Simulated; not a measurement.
# Nb8Ba2Si4, a composed functional: a self-consistent calculation at fixed positions

Program: an electronic-structure code (development build), plane waves with its own PAW datasets. The cell is a known structure type with other elements put in, at an estimated volume. It was generated, and needn't be a real material.

## Input

Lengths are in Å, energies in eV and positions fractional. Keys for the starting density, mixing and convergence are left out.

```yaml
crystal:
  lattice:
    - [2.83552281, 4.88896268, 0.0]
    - [2.83552281, -4.88896268, 0.0]
    - [0.0, 0.0, -9.78886435]
  atoms:
    - { symbol: Nb, position: [0.6628, 0.8064, 0.0] }
    - { symbol: Nb, position: [0.3372, 0.1936, 0.0] }
    - { symbol: Nb, position: [0.8064, 0.6628, 0.5] }
    - { symbol: Nb, position: [0.1936, 0.3372, 0.5] }
    - { symbol: Ba, position: [0.5, 0.5, 0.75] }
    - { symbol: Ba, position: [0.5, 0.5, 0.25] }
    - { symbol: Nb, position: [0.5, 0.0, 0.6784] }
    - { symbol: Nb, position: [0.0, 0.5, 0.8216] }
    - { symbol: Nb, position: [0.5, 0.0, 0.3216] }
    - { symbol: Nb, position: [0.0, 0.5, 0.1784] }
    - { symbol: Si, position: [0.237, 0.7596, 0.0] }
    - { symbol: Si, position: [0.763, 0.2404, 0.0] }
    - { symbol: Si, position: [0.7596, 0.237, 0.5] }
    - { symbol: Si, position: [0.2404, 0.763, 0.5] }
kpoints:
  mp_grid: { grid: [4, 4, 2], shift: [0.0, 0.0, 0.0] }
magnetization:
  spin_polarized: false
scf:
  occupations: { method: fermi_dirac }
  lower_state_search: "off"
hamiltonian:
  pseudopotentials: { kind: paw }
  xc:
    exchange: { pbe: { weight: 1.0, kappa: 0.594, mu: 0.2345 } }
    correlation: lyp
basis:
  ecutwfc: 420
```

## Result

- Free energy: -50867.2345 eV per cell, -3633.3739 eV per atom (its zero depends on the PAW datasets)
- Energy extrapolated to zero smearing: -50867.0068 eV per cell
- Valence electrons: 140
- k-points at the start of the run: 14
- Spin: not polarised

Electrons near each atom are the smooth valence density's integral over a sphere (radii in Å: Nb 1.40, Ba 1.40, Si 1.40). The spheres may overlap, only waves up to 11 Å⁻¹ are summed, and the values aren't ionic charges.

| Atom | Electrons |
|---|---|
| Nb 1 | 11.73 |
| Nb 2 | 11.73 |
| Nb 3 | 11.73 |
| Nb 4 | 11.73 |
| Ba 5 | 7.92 |
| Ba 6 | 7.92 |
| Nb 7 | 11.71 |
| Nb 8 | 11.71 |
| Nb 9 | 11.71 |
| Nb 10 | 11.71 |
| Si 11 | 4.63 |
| Si 12 | 4.63 |
| Si 13 | 4.63 |
| Si 14 | 4.63 |

Long-wave Fourier components of the smooth valence density, as its integral over the cell times exp(-iG·r), in electrons:

| h k l | d, Å | Re | Im |
|---|---|---|---|
| 0 1 0 | 4.906 | -15.7 | 0.00 |
| 1 0 0 | 4.906 | -15.7 | 0.00 |
| 0 0 2 | 4.894 | 12.6 | 0.00 |
| 1 -1 0 | 4.889 | -12.5 | 0.00 |
| 0 1 1 | 4.386 | -0.13 | 0.00 |
| 0 1 -1 | 4.386 | -0.13 | 0.00 |
| 1 0 1 | 4.386 | 0.13 | 0.00 |
| 1 0 -1 | 4.386 | 0.13 | 0.00 |
| 0 1 2 | 3.465 | 6.32 | 0.00 |
| 0 1 -2 | 3.465 | 6.32 | 0.00 |
| 1 0 2 | 3.465 | 6.32 | 0.00 |
| 1 0 -2 | 3.465 | 6.32 | 0.00 |
| 1 -1 2 | 3.459 | 23.7 | 0.00 |
| 1 -1 -2 | 3.459 | 23.7 | 0.00 |

This state isn't known to be the ground state.
